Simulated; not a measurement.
# Zn2Na2Sb2, a composed functional: a self-consistent calculation at fixed positions

Program: an electronic-structure code (development build), plane waves with its own PAW datasets. The cell is strained, with displaced atoms. It was generated, and needn't be a real material.

## Input

Lengths are in Å, energies in eV and positions fractional. Keys for the starting density, mixing and convergence are left out.

```yaml
crystal:
  lattice:
    - [4.36134, 0.039254, -0.110405]
    - [0.039254, 4.371163, -0.096048]
    - [-0.186246, -0.162027, 7.49335]
  atoms:
    - { symbol: Zn, position: [0.770718, 0.255289, 0.49141] }
    - { symbol: Zn, position: [0.224089, 0.736965, 0.489668] }
    - { symbol: Na, position: [0.261593, 0.227324, 0.146338] }
    - { symbol: Na, position: [0.768584, 0.739457, 0.835009] }
    - { symbol: Sb, position: [0.262248, 0.2587, 0.725981] }
    - { symbol: Sb, position: [0.754257, 0.783588, 0.278905] }
kpoints:
  mp_grid: { grid: [3, 3, 1], shift: [0, 0, 0] }
magnetization:
  spin_polarized: false
scf:
  occupations: { method: cold, width: 0.0327 }
hamiltonian:
  pseudopotentials: { kind: paw }
  xc:
    exchange: pbe
    correlation: pbe
    exx: { coeff: 0.192, omega: 0.147 }
basis:
  ecutwfc: 420
```

## Result

The hybrid ran on the mesh above. Its free energy and density were then corrected to a 4×4×3 mesh, by adding the change that a PBE run showed between the two meshes.

- Free energy: -22588.4807 eV per cell, -3764.7468 eV per atom (its zero depends on the PAW datasets)
- Valence electrons: 72
- k-points at the start of the run: 5
- Spin: not polarised

Electrons near each atom are the smooth valence density's integral over a sphere (radii in Å: Zn 1.40, Na 1.40, Sb 1.40). The spheres may overlap, only waves up to 11 Å⁻¹ are summed, and the values aren't ionic charges.

| Atom | Electrons |
|---|---|
| Zn 1 | 11.23 |
| Zn 2 | 11.21 |
| Na 3 | 8.25 |
| Na 4 | 8.26 |
| Sb 5 | 13.20 |
| Sb 6 | 13.30 |

Long-wave Fourier components of the smooth valence density, as the integral over the cell of the density times exp(-iG·r), in electrons:

| h k l | d, Å | Re | Im |
|---|---|---|---|
| 0 0 1 | 7.481 | -17.5 | -0.68 |
| 0 1 0 | 4.368 | 1.20 | -0.20 |
| 1 0 0 | 4.357 | 2.63 | 0.05 |
| 1 0 -1 | 3.849 | -11.6 | -0.99 |
| 0 1 -1 | 3.844 | -7.93 | 3.06 |
| 0 0 2 | 3.740 | -6.71 | 2.19 |
| 0 1 1 | 3.703 | 9.76 | -4.78 |
| 1 0 1 | 3.686 | 6.06 | -1.17 |
| 1 1 0 | 3.110 | -14.6 | 3.94 |
| 1 -1 0 | 3.060 | 14.1 | -1.05 |
| 1 1 -1 | 2.941 | -21.2 | 0.30 |
| 1 0 -2 | 2.910 | 20.0 | -2.91 |
| 0 1 -2 | 2.903 | 15.5 | -0.53 |
| 1 -1 -1 | 2.837 | 19.0 | -3.41 |

This state isn't known to be the ground state.
